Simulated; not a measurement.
# Li4Al4O8, PBE: a self-consistent calculation at fixed positions

Program: an electronic-structure code (development build), plane waves with its own PAW datasets. The cell is strained, with displaced atoms. It was generated, and needn't be a real material.

## Input

Lengths are in Å, energies in eV and positions fractional. Keys for the starting density, mixing and convergence are left out.

```yaml
crystal:
  lattice:
    - [4.835146, -0.057478, -0.109039]
    - [-0.057478, 4.957062, -0.197013]
    - [-0.133168, -0.240609, 6.492265]
  atoms:
    - { symbol: Li, position: [0.807537, 0.808177, 0.000224] }
    - { symbol: Li, position: [0.683483, 0.311921, 0.2364] }
    - { symbol: Li, position: [0.191584, 0.186428, 0.495157] }
    - { symbol: Li, position: [0.321501, 0.691455, 0.749007] }
    - { symbol: Al, position: [0.178939, 0.166983, 0.98733] }
    - { symbol: Al, position: [0.340257, 0.69046, 0.247015] }
    - { symbol: Al, position: [0.815718, 0.827274, 0.496858] }
    - { symbol: Al, position: [0.671258, 0.312562, 0.74795] }
    - { symbol: O, position: [0.354996, 0.283375, 0.773846] }
    - { symbol: O, position: [0.208492, 0.825775, 0.036415] }
    - { symbol: O, position: [0.664816, 0.693146, 0.265053] }
    - { symbol: O, position: [0.781048, 0.167025, 0.523294] }
    - { symbol: O, position: [0.866964, 0.227036, 0.977251] }
    - { symbol: O, position: [0.717003, 0.658622, 0.720489] }
    - { symbol: O, position: [0.151161, 0.794645, 0.470335] }
    - { symbol: O, position: [0.304299, 0.341614, 0.222732] }
kpoints:
  mp_grid: { grid: [4, 4, 3], shift: [0.0, 0.0, 0.0] }
magnetization:
  spin_polarized: false
scf:
  occupations: { method: fermi_dirac }
  lower_state_search: "off"
hamiltonian:
  pseudopotentials: { kind: paw }
  xc: pbe
basis:
  ecutwfc: 420
```

## Result

- Free energy: -7528.3575 eV per cell, -470.5223 eV per atom (its zero depends on the PAW datasets)
- Energy extrapolated to zero smearing: -7528.3575 eV per cell
- Valence electrons: 72
- k-points at the start of the run: 26
- Spin: not polarised

Electrons near each atom are the smooth valence density's integral over a sphere (radii in Å: Li 1.40, Al 1.40, O 0.95). The spheres may overlap, only waves up to 11 Å⁻¹ are summed, and the values aren't ionic charges.

| Atom | Electrons |
|---|---|
| Li 1 | 3.60 |
| Li 2 | 3.93 |
| Li 3 | 3.59 |
| Li 4 | 3.46 |
| Al 5 | 5.36 |
| Al 6 | 5.61 |
| Al 7 | 5.16 |
| Al 8 | 5.55 |
| O 9 | 5.96 |
| O 10 | 5.91 |
| O 11 | 5.99 |
| O 12 | 5.92 |
| O 13 | 5.95 |
| O 14 | 5.86 |
| O 15 | 5.91 |
| O 16 | 5.90 |

Long-wave Fourier components of the smooth valence density, as the integral over the cell of the density times exp(-iG·r), in electrons:

| h k l | d, Å | Re | Im |
|---|---|---|---|
| 0 0 1 | 6.473 | 0.39 | -0.78 |
| 0 1 0 | 4.945 | -1.21 | -0.20 |
| 1 0 0 | 4.831 | -0.30 | 0.36 |
| 0 1 -1 | 4.085 | -3.78 | -2.42 |
| 1 0 -1 | 3.957 | 2.89 | -2.46 |
| 1 0 1 | 3.792 | -1.90 | -2.44 |
| 0 1 1 | 3.790 | 1.47 | -1.20 |
| 1 -1 0 | 3.501 | 7.15 | -2.10 |
| 1 1 0 | 3.412 | 7.15 | -0.43 |
| 0 0 2 | 3.236 | -0.33 | -1.64 |
| 1 1 -1 | 3.130 | -0.34 | -1.63 |
| 1 -1 1 | 3.109 | 1.36 | 0.79 |
| 1 -1 -1 | 3.051 | -1.15 | 1.45 |
| 1 1 1 | 2.918 | -0.34 | -3.55 |

This state isn't known to be the ground state.
